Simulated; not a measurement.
# La2Ni2Mg3, a composed functional: a self-consistent calculation at fixed positions

Program: an electronic-structure code (development build), plane waves with its own PAW datasets. The cell is a crystal's, with a point defect. It was generated, and needn't be a real material.

## Input

Lengths are in Å, energies in eV and positions fractional. Keys for the starting density, mixing and convergence are left out.

```yaml
crystal:
  lattice:
    - [4.301034, -0.024234, -0.041758]
    - [2.180054, -5.352334, -0.0104]
    - [0.082595, 0.017006, -8.546772]
  atoms:
    - { symbol: La, position: [0.424696, 0.106201, 0.741975] }
    - { symbol: La, position: [0.534525, 0.893212, 0.257087] }
    - { symbol: Ni, position: [0.69981, 0.567788, 0.74931] }
    - { symbol: Ni, position: [0.242117, 0.453276, 0.254097] }
    - { symbol: Mg, position: [0.148683, 0.709335, 0.936888] }
    - { symbol: Mg, position: [0.855194, 0.298985, 0.420576] }
    - { symbol: Mg, position: [0.847493, 0.312466, 0.068747] }
kpoints:
  mp_grid: { grid: [5, 4, 2], shift: [0.5, 0.0, 0.0] }
magnetization:
  spin_polarized: false
scf:
  occupations: { method: fermi_dirac, width: 0.0478 }
  lower_state_search: "off"
hamiltonian:
  pseudopotentials: { kind: paw }
  xc: { exchange: r2scan, correlation: pbesol }
basis:
  ecutwfc: 500
```

## Result

- Free energy: -30032.8758 eV per cell, -4290.4108 eV per atom (its zero depends on the PAW datasets)
- Energy extrapolated to zero smearing: -30032.8548 eV per cell
- Valence electrons: 88
- k-points at the start of the run: 22
- Spin: not polarised

Electrons near each atom are the smooth valence density's integral over a sphere (radii in Å: La 1.40, Ni 1.38, Mg 1.40). The spheres may overlap, only waves up to 11 Å⁻¹ are summed, and the values aren't ionic charges.

| Atom | Electrons |
|---|---|
| La 1 | 8.11 |
| La 2 | 8.15 |
| Ni 3 | 17.30 |
| Ni 4 | 17.43 |
| Mg 5 | 8.86 |
| Mg 6 | 8.93 |
| Mg 7 | 8.88 |

Long-wave Fourier components of the smooth valence density, as its integral over the cell times exp(-iG·r), in electrons:

| h k l | d, Å | Re | Im |
|---|---|---|---|
| 0 0 1 | 8.546 | 7.56 | -4.82 |
| 0 1 0 | 5.340 | -27.0 | -5.85 |
| 0 1 -1 | 4.537 | 10.5 | 5.08 |
| 0 1 1 | 4.520 | -15.7 | 9.94 |
| 0 0 2 | 4.273 | -28.3 | 7.04 |
| 1 1 0 | 4.005 | -3.99 | -9.28 |
| 1 0 0 | 3.974 | -0.51 | 4.17 |
| 1 1 1 | 3.649 | 22.3 | 5.86 |
| 1 0 1 | 3.630 | -13.0 | -12.1 |
| 1 1 -1 | 3.603 | -12.4 | 3.74 |
| 1 0 -1 | 3.577 | 21.9 | 2.42 |
| 0 1 -2 | 3.343 | 19.8 | -3.34 |
| 0 1 2 | 3.329 | 10.5 | -6.64 |
| 1 1 2 | 2.946 | 17.0 | 2.04 |

This state isn't known to be the ground state.
